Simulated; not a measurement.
# Be2F2Br2, a composed functional: a self-consistent calculation at fixed positions

Program: an electronic-structure code (development build), plane waves with its own PAW datasets. The cell is a known structure type with other elements put in, at an estimated volume. It was generated, and needn't be a real material.

## Input

Lengths are in Å, energies in eV and positions fractional. Keys for the starting density, mixing and convergence are left out.

```yaml
crystal:
  lattice:
    - [3.741549, 0.0, 0.0]
    - [0.0, 3.445149, 0.0]
    - [0.0, 0.0, 8.426636]
  atoms:
    - { symbol: Be, position: [0.25, 0.75, 0.1108] }
    - { symbol: Be, position: [0.75, 0.25, 0.8892] }
    - { symbol: F, position: [0.25, 0.25, 0.945] }
    - { symbol: F, position: [0.75, 0.75, 0.055] }
    - { symbol: Br, position: [0.25, 0.25, 0.328] }
    - { symbol: Br, position: [0.75, 0.75, 0.672] }
kpoints:
  mp_grid: { grid: [5, 5, 2], shift: [0.0, 0.0, 0.0] }
magnetization:
  spin_polarized: false
scf:
  occupations: { method: fermi_dirac }
  lower_state_search: "off"
hamiltonian:
  pseudopotentials: { kind: paw }
  xc: { exchange: { rpbe: 0.44, slater: 0.56 }, correlation: pbe }
basis:
  ecutwfc: 420
```

## Result

- Free energy: -7199.8824 eV per cell, -1199.9804 eV per atom (its zero depends on the PAW datasets)
- Energy extrapolated to zero smearing: -7199.8823 eV per cell
- Valence electrons: 32
- k-points at the start of the run: 18
- Spin: not polarised

Electrons near each atom are the smooth valence density's integral over a sphere (radii in Å: Be 1.31, F 0.96, Br 1.40). The spheres may overlap, only waves up to 11 Å⁻¹ are summed, and the values aren't ionic charges.

| Atom | Electrons |
|---|---|
| Be 1 | 1.50 |
| Be 2 | 1.50 |
| F 3 | 6.66 |
| F 4 | 6.66 |
| Br 5 | 6.00 |
| Br 6 | 6.00 |

Long-wave Fourier components of the smooth valence density, as its integral over the cell times exp(-iG·r), in electrons:

| h k l | d, Å | Re | Im |
|---|---|---|---|
| 0 0 1 | 8.427 | 9.16 | 0.00 |
| 0 0 2 | 4.213 | 4.38 | 0.00 |
| 1 0 1 | 3.420 | -2.99 | 0.00 |
| 1 0 -1 | 3.420 | 2.99 | 0.00 |
| 0 1 1 | 3.189 | -1.31 | 0.00 |
| 0 1 -1 | 3.189 | 1.31 | 0.00 |
| 0 0 3 | 2.809 | 9.83 | 0.00 |
| 1 0 2 | 2.798 | 10.0 | 0.00 |
| 1 0 -2 | 2.798 | -10.0 | 0.00 |
| 0 1 2 | 2.667 | 10.5 | 0.00 |
| 0 1 -2 | 2.667 | -10.5 | 0.00 |
| 1 1 0 | 2.534 | -13.3 | 0.00 |
| 1 -1 0 | 2.534 | 13.3 | 0.00 |
| 1 1 1 | 2.427 | -7.23 | 0.00 |

This state isn't known to be the ground state.
